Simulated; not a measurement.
# VF6Zr, PBE with spin-orbit coupling: a self-consistent calculation at fixed positions

Program: an electronic-structure code (development build), plane waves with its own PAW datasets. The cell is a known structure type with other elements put in, then strained and with its atoms displaced. It was generated, and needn't be a real material.

## Input

Lengths are in Å, energies in eV and positions fractional. Keys for the starting density, mixing and convergence are left out.

```yaml
crystal:
  lattice:
    - [-0.032678, 4.351094, 4.198268]
    - [4.009109, 0.131605, 4.033985]
    - [4.05452, 4.232222, 0.086194]
  atoms:
    - { symbol: V, position: [0.549773, 0.470929, 0.473255], spin: 2, spin_axis: [-0.0054, 0.71962, 0.69435] }
    - { symbol: F, position: [0.240064, 0.247725, 0.747412] }
    - { symbol: F, position: [0.767474, 0.740955, 0.254014] }
    - { symbol: F, position: [0.731237, 0.242515, 0.269224] }
    - { symbol: F, position: [0.282192, 0.731998, 0.747576] }
    - { symbol: F, position: [0.280338, 0.750523, 0.226042] }
    - { symbol: F, position: [0.724001, 0.250974, 0.770239] }
    - { symbol: Zr, position: [0.954708, 0.038051, 0.011145] }
kpoints:
  mp_grid: { grid: [4, 4, 4], shift: [0.0, 0.5, 0.5] }
magnetization:
  noncollinear: true
  spin_orbit: true
scf:
  occupations: { method: fermi_dirac }
hamiltonian:
  pseudopotentials: { kind: paw_fr }
  xc: pbe
basis:
  ecutwfc: 420
```

## Result

- Free energy: -11955.1943 eV per cell, -1494.3993 eV per atom (its zero depends on the PAW datasets)
- Energy extrapolated to zero smearing: -11955.1912 eV per cell
- Valence electrons: 67
- k-points at the start of the run: 64
- Spin: spinor wavefunctions
- Total spin moment of the cell: about (0.0, 2.1, 2.1) μB

Electrons near each atom are the smooth valence density's integral over a sphere (radii in Å: V 1.40, F 0.96, Zr 1.40). The spheres may overlap, only waves up to 11 Å⁻¹ are summed, and the values aren't ionic charges. The spin moments are the program's own, under a smooth weight round each atom that overlaps its neighbours', so an atom can show some of a neighbour's spin and they needn't add up to the total.

| Atom | Electrons | Spin moment (x, y, z), μB |
|---|---|---|
| V 1 | 12.65 | -0.01, 1.63, 1.57 |
| F 2 | 6.72 | 0.00, 0.05, 0.05 |
| F 3 | 6.77 | 0.00, 0.10, 0.10 |
| F 4 | 6.88 | 0.00, 0.21, 0.20 |
| F 5 | 6.68 | 0.00, 0.05, 0.05 |
| F 6 | 6.67 | 0.00, 0.05, 0.05 |
| F 7 | 6.75 | 0.00, 0.10, 0.09 |
| Zr 8 | 10.38 | 0.00, 0.12, 0.11 |

Long-wave Fourier components of the smooth valence density, as its integral over the cell times exp(-iG·r), in electrons:

| h k l | d, Å | Re | Im |
|---|---|---|---|
| 1 0 0 | 4.869 | -5.13 | 5.37 |
| 1 1 1 | 4.815 | -0.66 | -0.56 |
| 0 0 1 | 4.690 | -1.29 | -2.15 |
| 0 1 0 | 4.619 | -2.87 | -3.63 |
| 1 0 1 | 4.220 | 29.6 | -1.31 |
| 1 1 0 | 4.067 | 29.4 | -0.86 |
| 0 1 1 | 4.048 | 28.6 | 1.20 |
| 2 1 1 | 3.021 | 2.77 | -0.99 |
| 1 1 2 | 2.927 | 2.82 | 1.87 |
| 1 -1 0 | 2.915 | 1.53 | -0.25 |
| 1 0 -1 | 2.897 | 1.39 | -1.99 |
| 0 1 -1 | 2.844 | 2.82 | 0.32 |
| 1 2 1 | 2.841 | 2.52 | -0.96 |
| 2 0 1 | 2.572 | -0.81 | 5.95 |

This state isn't known to be the ground state.
